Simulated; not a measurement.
# O4Ca2Cu2Cl2, r2SCAN +U: a self-consistent calculation at fixed positions

Program: an electronic-structure code (development build), plane waves with its own PAW datasets. The cell is a known structure type with other elements put in, at an estimated volume. It was generated, and needn't be a real material.

## Input

Lengths are in Å, energies in eV and positions fractional. Keys for the starting density, mixing and convergence are left out.

```yaml
crystal:
  lattice:
    - [0.0, 3.86084469, 0.0]
    - [5.04239643, -1.93042185, 0.0]
    - [2.05569833, 0.0, -8.54289531]
  atoms:
    - { symbol: O, position: [0.6815, 0.363, 0.9461] }
    - { symbol: O, position: [0.3185, 0.637, 0.0539] }
    - { symbol: Ca, position: [0.6079, 0.2158, 0.7065] }
    - { symbol: Ca, position: [0.3921, 0.7842, 0.2935] }
    - { symbol: Cu, position: [0.1372, 0.2744, 0.9999], spin: 1.0 }
    - { symbol: Cu, position: [0.8628, 0.7256, 0.0001], spin: 1.0 }
    - { symbol: Cl, position: [0.3354, 0.6708, 0.6245] }
    - { symbol: Cl, position: [0.6646, 0.3292, 0.3755] }
    - { symbol: O, position: [0.0253, 0.0506, 0.8367] }
    - { symbol: O, position: [0.9747, 0.9494, 0.1633] }
kpoints:
  mp_grid: { grid: [5, 4, 2], shift: [0.5, 0.5, 0.0] }
magnetization:
  spin_polarized: true
scf:
  occupations: { method: fermi_dirac }
  lower_state_search: "off"
hamiltonian:
  pseudopotentials: { kind: paw }
  xc: r2scan
  hubbard: { projectors: atomic, sites: [{ species: Cu, l: d, u_eff: 6.48 }] }
basis:
  ecutwfc: 500
```

## Result

- Free energy: -21350.6149 eV per cell, -2135.0615 eV per atom (its zero depends on the PAW datasets)
- Energy extrapolated to zero smearing: -21350.5550 eV per cell
- Valence electrons: 96
- k-points at the start of the run: 20
- Spin: collinear
- Total spin moment of the cell: about 3.0 μB

Electrons near each atom are the smooth valence density's integral over a sphere (radii in Å: O 0.95, Ca 1.40, Cu 1.40, Cl 1.28). The spheres may overlap, only waves up to 11 Å⁻¹ are summed, and the values aren't ionic charges. The spin moments are the program's own, from other spheres that don't overlap.

| Atom | Electrons | Spin moment, μB |
|---|---|---|
| O 1 | 5.59 | 0.35 |
| O 2 | 5.59 | 0.35 |
| Ca 3 | 8.46 | 0.00 |
| Ca 4 | 8.46 | 0.00 |
| Cu 5 | 19.02 | 0.66 |
| Cu 6 | 19.02 | 0.66 |
| Cl 7 | 6.25 | 0.01 |
| Cl 8 | 6.25 | 0.01 |
| O 9 | 5.63 | 0.39 |
| O 10 | 5.63 | 0.39 |

Long-wave Fourier components of the smooth valence density, as its integral over the cell times exp(-iG·r), in electrons:

| h k l | d, Å | Re | Im |
|---|---|---|---|
| 0 0 1 | 8.543 | 39.4 | 0.00 |
| 0 1 0 | 4.902 | -3.86 | 0.00 |
| 0 1 1 | 4.760 | 9.44 | 0.00 |
| 0 0 2 | 4.271 | 23.7 | 0.00 |
| 0 1 -1 | 3.878 | -15.6 | 0.00 |
| 0 1 2 | 3.674 | -7.68 | 0.00 |
| 1 0 0 | 3.592 | 11.3 | 0.00 |
| 1 -1 0 | 3.592 | 11.3 | 0.00 |
| 1 0 1 | 3.418 | 22.5 | 0.00 |
| 1 -1 -1 | 3.418 | 22.5 | 0.00 |
| 1 0 -1 | 3.215 | 29.8 | 0.00 |
| 1 -1 1 | 3.215 | 29.8 | 0.00 |
| 0 1 -2 | 2.902 | -21.8 | 0.00 |
| 1 0 2 | 2.873 | 12.9 | 0.00 |

This state isn't known to be the ground state.
